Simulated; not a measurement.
# Ti2Ge2Dy2, LDA: a self-consistent calculation at fixed positions

Program: an electronic-structure code (development build), plane waves with its own PAW datasets. The cell is strained, with displaced atoms. It was generated, and needn't be a real material.

## Input

Lengths are in Å, energies in eV and positions fractional. Keys for the starting density, mixing and convergence are left out.

```yaml
crystal:
  lattice:
    - [4.124713, -0.010145, -0.015614]
    - [-0.010145, 4.112878, 0.000753]
    - [-0.029441, 0.00142, 7.773708]
  atoms:
    - { symbol: Ti, position: [0.768594, 0.292408, 0.981357] }
    - { symbol: Ti, position: [0.217469, 0.690479, 0.0005] }
    - { symbol: Ge, position: [0.280518, 0.272083, 0.26585] }
    - { symbol: Ge, position: [0.691205, 0.731386, 0.72823] }
    - { symbol: Dy, position: [0.244026, 0.208871, 0.668408] }
    - { symbol: Dy, position: [0.70374, 0.760589, 0.369751] }
kpoints:
  mp_grid: { grid: [5, 5, 3], shift: [0.0, 0.0, 0.5] }
magnetization:
  spin_polarized: false
scf:
  occupations: { method: fermi_dirac }
  lower_state_search: "off"
hamiltonian:
  pseudopotentials: { kind: paw }
  xc: lda
basis:
  ecutwfc: 420
```

## Result

- Free energy: -34109.2825 eV per cell, -5684.8804 eV per atom (its zero depends on the PAW datasets)
- Energy extrapolated to zero smearing: -34108.4647 eV per cell
- Valence electrons: 92
- k-points at the start of the run: 38
- Spin: not polarised

Electrons near each atom are the smooth valence density's integral over a sphere (radii in Å: Ti 1.40, Ge 1.40, Dy 1.40). The spheres may overlap, only waves up to 11 Å⁻¹ are summed, and the values aren't ionic charges.

| Atom | Electrons |
|---|---|
| Ti 1 | 10.86 |
| Ti 2 | 10.84 |
| Ge 3 | 13.02 |
| Ge 4 | 13.16 |
| Dy 5 | 17.99 |
| Dy 6 | 17.94 |

Long-wave Fourier components of the smooth valence density, as its integral over the cell times exp(-iG·r), in electrons:

| h k l | d, Å | Re | Im |
|---|---|---|---|
| 0 0 1 | 7.774 | -2.73 | 3.80 |
| 1 0 0 | 4.125 | -7.24 | -1.08 |
| 0 1 0 | 4.113 | -3.73 | 0.19 |
| 0 0 2 | 3.887 | -13.1 | 3.29 |
| 1 0 -1 | 3.655 | 4.98 | -4.41 |
| 0 1 1 | 3.636 | -5.14 | -1.14 |
| 0 1 -1 | 3.635 | -9.72 | -6.11 |
| 1 0 1 | 3.632 | 7.02 | -0.86 |
| 1 -1 0 | 2.920 | 28.5 | 3.67 |
| 1 1 0 | 2.905 | -29.0 | -6.51 |
| 1 0 -2 | 2.840 | 26.6 | 9.18 |
| 0 1 2 | 2.825 | -19.7 | 3.13 |
| 0 1 -2 | 2.824 | 12.4 | 7.59 |
| 1 0 2 | 2.818 | -12.1 | 2.92 |

This state isn't known to be the ground state.
